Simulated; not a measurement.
# Ge2H4Cl2F2, PBE: a self-consistent calculation at fixed positions

Program: an electronic-structure code (development build), plane waves with its own PAW datasets. The cell is a known structure type with other elements put in, then strained and with its atoms displaced. It was generated, and needn't be a real material.

## Input

Lengths are in Å, energies in eV and positions fractional. Keys for the starting density, mixing and convergence are left out.

```yaml
crystal:
  lattice:
    - [7.313051, -0.086621, -0.042229]
    - [-0.053088, 4.635189, -0.033011]
    - [-1.724699, -0.017882, 5.060924]
  atoms:
    - { symbol: Ge, position: [0.164592, 0.844224, 0.337401] }
    - { symbol: Ge, position: [0.811814, 0.36363, 0.650838] }
    - { symbol: H, position: [0.152103, 0.59293, 0.28692] }
    - { symbol: H, position: [0.838018, 0.081568, 0.708239] }
    - { symbol: H, position: [0.290999, 0.913871, 0.562507] }
    - { symbol: H, position: [0.726468, 0.377965, 0.441597] }
    - { symbol: Cl, position: [0.376059, 0.977045, 0.194945] }
    - { symbol: Cl, position: [0.64507, 0.510434, 0.837556] }
    - { symbol: F, position: [0.010287, 0.029641, 0.277818] }
    - { symbol: F, position: [0.998216, 0.553877, 0.750857] }
kpoints:
  mp_grid: { grid: [3, 4, 4], shift: [0.0, 0.5, 0.0] }
magnetization:
  spin_polarized: false
scf:
  occupations: { method: methfessel_paxton, width: 0.0484 }
  lower_state_search: "off"
hamiltonian:
  pseudopotentials: { kind: paw }
  xc: pbe
basis:
  ecutwfc: 420
```

## Result

- Free energy: -12419.3031 eV per cell, -1241.9303 eV per atom (its zero depends on the PAW datasets)
- Energy extrapolated to zero smearing: -12419.3031 eV per cell
- Valence electrons: 60
- k-points at the start of the run: 24
- Spin: not polarised

Electrons near each atom are the smooth valence density's integral over a sphere (radii in Å: Ge 1.40, H 0.66, Cl 1.28, F 0.96). The spheres may overlap, only waves up to 11 Å⁻¹ are summed, and the values aren't ionic charges.

| Atom | Electrons |
|---|---|
| Ge 1 | 16.92 |
| Ge 2 | 15.93 |
| H 3 | 1.01 |
| H 4 | 0.85 |
| H 5 | 0.92 |
| H 6 | 1.19 |
| Cl 7 | 6.40 |
| Cl 8 | 6.47 |
| F 9 | 7.19 |
| F 10 | 6.93 |

Long-wave Fourier components of the smooth valence density, as its integral over the cell times exp(-iG·r), in electrons:

| h k l | d, Å | Re | Im |
|---|---|---|---|
| 1 0 0 | 6.907 | 17.0 | 1.01 |
| 0 0 1 | 5.051 | -11.5 | -0.80 |
| 1 0 -1 | 4.918 | 16.2 | 0.53 |
| 0 1 0 | 4.634 | -0.73 | 2.77 |
| 1 -1 0 | 3.897 | -17.2 | -21.0 |
| 1 1 0 | 3.801 | 17.2 | -17.3 |
| 1 0 1 | 3.558 | -30.7 | -0.81 |
| 2 0 0 | 3.453 | -4.06 | -2.14 |
| 0 1 -1 | 3.440 | -12.4 | 27.7 |
| 2 0 -1 | 3.421 | 15.4 | 2.49 |
| 0 1 1 | 3.389 | 10.3 | -26.0 |
| 1 -1 -1 | 3.380 | 11.0 | 14.1 |
| 1 1 -1 | 3.365 | -13.6 | 15.0 |
| 1 -1 1 | 2.856 | 5.15 | -4.04 |

This state isn't known to be the ground state.
